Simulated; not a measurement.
# AuCrS2, PBE: a self-consistent calculation at fixed positions

Program: an electronic-structure code (development build), plane waves with its own PAW datasets. The cell is a known structure type with other elements put in, then strained and with its atoms displaced. It was generated, and needn't be a real material.

## Input

Lengths are in Å, energies in eV and positions fractional. Keys for the starting density, mixing and convergence are left out.

```yaml
crystal:
  lattice:
    - [1.749001, 3.037674, -0.003649]
    - [-1.757524, 3.042596, -0.005642]
    - [-1.750588, 1.004814, 7.192607]
  atoms:
    - { symbol: Au, position: [0.814318, 0.302938, 0.495937] }
    - { symbol: Cr, position: [0.313685, 0.268086, 0.025861] }
    - { symbol: S, position: [0.921358, 0.165178, 0.81252] }
    - { symbol: S, position: [0.736233, 0.52166, 0.201512] }
kpoints:
  mp_grid: { grid: [6, 6, 3], shift: [0.5, 0.5, 0.5] }
magnetization:
  spin_polarized: false
scf:
  occupations: { method: fermi_dirac }
  lower_state_search: "off"
hamiltonian:
  pseudopotentials: { kind: paw }
  xc: pbe
basis:
  ecutwfc: 420
```

## Result

- Free energy: -18331.5700 eV per cell, -4582.8925 eV per atom (its zero depends on the PAW datasets)
- Energy extrapolated to zero smearing: -18331.4763 eV per cell
- Valence electrons: 45
- k-points at the start of the run: 54
- Spin: not polarised

Electrons near each atom are the smooth valence density's integral over a sphere (radii in Å: Au 1.40, Cr 1.40, S 1.32). The spheres may overlap, only waves up to 11 Å⁻¹ are summed, and the values aren't ionic charges.

| Atom | Electrons |
|---|---|
| Au 1 | 18.05 |
| Cr 2 | 13.39 |
| S 3 | 5.41 |
| S 4 | 5.74 |

Long-wave Fourier components of the smooth valence density, as its integral over the cell times exp(-iG·r), in electrons:

| h k l | d, Å | Re | Im |
|---|---|---|---|
| 0 0 1 | 7.195 | -1.09 | -2.66 |
| 0 0 2 | 3.598 | 18.1 | -2.14 |
| 1 1 0 | 3.012 | 2.54 | -7.25 |
| 0 1 1 | 3.010 | 3.13 | 5.03 |
| 1 0 0 | 3.004 | 3.00 | 5.90 |
| 0 1 0 | 2.929 | -5.94 | -21.7 |
| 1 1 1 | 2.924 | -16.2 | 14.0 |
| 1 0 -1 | 2.921 | -7.39 | -20.3 |
| 1 1 -1 | 2.652 | -13.9 | 7.32 |
| 0 1 2 | 2.647 | -4.15 | -14.8 |
| 1 0 1 | 2.644 | -6.68 | -14.0 |
| 0 1 -1 | 2.489 | 2.07 | -2.03 |
| 1 0 -2 | 2.483 | 2.33 | -2.54 |
| 1 1 2 | 2.482 | 0.69 | 3.05 |

This state isn't known to be the ground state.
